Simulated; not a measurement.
# Sn2ZnNa5, PBE: a self-consistent calculation at fixed positions

Program: an electronic-structure code (development build), plane waves with its own PAW datasets. The cell is a crystal's, with a point defect. It was generated, and needn't be a real material.

## Input

Lengths are in Å, energies in eV and positions fractional. Keys for the starting density, mixing and convergence are left out.

```yaml
crystal:
  lattice:
    - [0.055984, 5.582259, 0.098711]
    - [5.013494, -2.739593, -0.024646]
    - [1.26335, -0.152973, -9.016543]
  atoms:
    - { symbol: Sn, position: [0.155861, 0.300405, 0.757197] }
    - { symbol: Sn, position: [0.855412, 0.708395, 0.252743] }
    - { symbol: Zn, position: [0.01271, 0.000453, 0.995744] }
    - { symbol: Na, position: [0.532682, 0.058643, 0.28668] }
    - { symbol: Na, position: [0.295782, 0.586511, 0.072548] }
    - { symbol: Na, position: [0.722098, 0.428823, 0.922734] }
    - { symbol: Na, position: [0.158254, 0.338603, 0.422093] }
    - { symbol: Na, position: [0.838759, 0.658098, 0.580589] }
kpoints:
  mp_grid: { grid: [4, 4, 2], shift: [0.0, 0.5, 0.0] }
magnetization:
  spin_polarized: false
scf:
  occupations: { method: gaussian, width: 0.117 }
  lower_state_search: "off"
hamiltonian:
  pseudopotentials: { kind: paw }
  xc: pbe
basis:
  ecutwfc: 420
```

## Result

- Free energy: -22800.0107 eV per cell, -2850.0013 eV per atom (its zero depends on the PAW datasets)
- Energy extrapolated to zero smearing: -22799.9962 eV per cell
- Valence electrons: 85
- k-points at the start of the run: 16
- Spin: not polarised

Electrons near each atom are the smooth valence density's integral over a sphere (radii in Å: Sn 1.40, Zn 1.40, Na 1.40). The spheres may overlap, only waves up to 11 Å⁻¹ are summed, and the values aren't ionic charges.

| Atom | Electrons |
|---|---|
| Sn 1 | 12.24 |
| Sn 2 | 12.28 |
| Zn 3 | 11.22 |
| Na 4 | 8.24 |
| Na 5 | 8.26 |
| Na 6 | 8.26 |
| Na 7 | 8.25 |
| Na 8 | 8.24 |

Long-wave Fourier components of the smooth valence density, as its integral over the cell times exp(-iG·r), in electrons:

| h k l | d, Å | Re | Im |
|---|---|---|---|
| 0 0 1 | 9.018 | 10.1 | -7.65 |
| 0 1 0 | 4.995 | -10.9 | -2.03 |
| 1 0 0 | 4.923 | 20.7 | 0.59 |
| 1 -1 0 | 4.820 | 18.7 | -2.14 |
| 0 1 1 | 4.642 | 19.1 | -6.94 |
| 0 0 2 | 4.509 | -1.28 | 5.39 |
| 1 -1 -1 | 4.431 | 7.75 | -7.39 |
| 1 0 1 | 4.386 | 7.61 | 5.44 |
| 1 0 -1 | 4.260 | -4.34 | -8.62 |
| 0 1 -1 | 4.140 | -10.9 | 8.07 |
| 1 -1 1 | 4.091 | -1.93 | 7.44 |
| 0 1 2 | 3.596 | 14.1 | 5.12 |
| 1 -1 -2 | 3.463 | 4.82 | 3.03 |
| 1 0 2 | 3.384 | 5.50 | -3.30 |

This state isn't known to be the ground state.
